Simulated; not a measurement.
# Ba2Te2, PBE: a self-consistent calculation at fixed positions

Program: an electronic-structure code (development build), plane waves with its own PAW datasets. The cell is strained, with displaced atoms. It was generated, and needn't be a real material.

## Input

Lengths are in Å, energies in eV and positions fractional. Keys for the starting density, mixing and convergence are left out.

```yaml
crystal:
  lattice:
    - [-3.279589, -0.041334, 3.399094]
    - [3.236952, -0.138637, 3.356456]
    - [-0.097303, 6.740529, -0.179971]
  atoms:
    - { symbol: Ba, position: [0.998788, 0.964453, 0.993659] }
    - { symbol: Ba, position: [0.494305, 0.424004, 0.489088] }
    - { symbol: Te, position: [0.961098, 0.007132, 0.496207] }
    - { symbol: Te, position: [0.497477, 0.498434, 0.990049] }
kpoints:
  mp_grid: { grid: [4, 4, 3], shift: [0.5, 0.0, 0.0] }
magnetization:
  spin_polarized: false
scf:
  occupations: { method: fermi_dirac }
  lower_state_search: "off"
hamiltonian:
  pseudopotentials: { kind: paw }
  xc: pbe
basis:
  ecutwfc: 420
```

## Result

- Free energy: -25865.1497 eV per cell, -6466.2874 eV per atom (its zero depends on the PAW datasets)
- Energy extrapolated to zero smearing: -25865.1497 eV per cell
- Valence electrons: 52
- k-points at the start of the run: 24
- Spin: not polarised

Electrons near each atom are the smooth valence density's integral over a sphere (radii in Å: Ba 1.40, Te 1.40). The spheres may overlap, only waves up to 11 Å⁻¹ are summed, and the values aren't ionic charges.

| Atom | Electrons |
|---|---|
| Ba 1 | 7.42 |
| Ba 2 | 7.46 |
| Te 3 | 14.32 |
| Te 4 | 14.29 |

Long-wave Fourier components of the smooth valence density, as its integral over the cell times exp(-iG·r), in electrons:

| h k l | d, Å | Re | Im |
|---|---|---|---|
| 0 0 1 | 6.731 | -0.02 | 0.34 |
| 1 0 0 | 4.720 | -0.38 | 2.72 |
| 0 1 0 | 4.654 | 0.50 | -2.14 |
| 0 1 -1 | 3.937 | -13.5 | 4.39 |
| 1 0 -1 | 3.893 | -12.7 | -2.31 |
| 1 0 1 | 3.836 | -12.5 | -3.16 |
| 0 1 1 | 3.728 | -13.6 | 3.18 |
| 1 1 0 | 3.374 | 28.4 | 5.32 |
| 0 0 2 | 3.365 | 29.0 | 2.71 |
| 1 -1 0 | 3.257 | 27.2 | 0.50 |
| 1 1 -1 | 3.083 | 0.40 | -2.90 |
| 1 -1 1 | 2.967 | 0.62 | -1.64 |
| 1 1 1 | 2.954 | 0.61 | -2.20 |
| 1 -1 -1 | 2.898 | 0.62 | -2.18 |

This state isn't known to be the ground state.
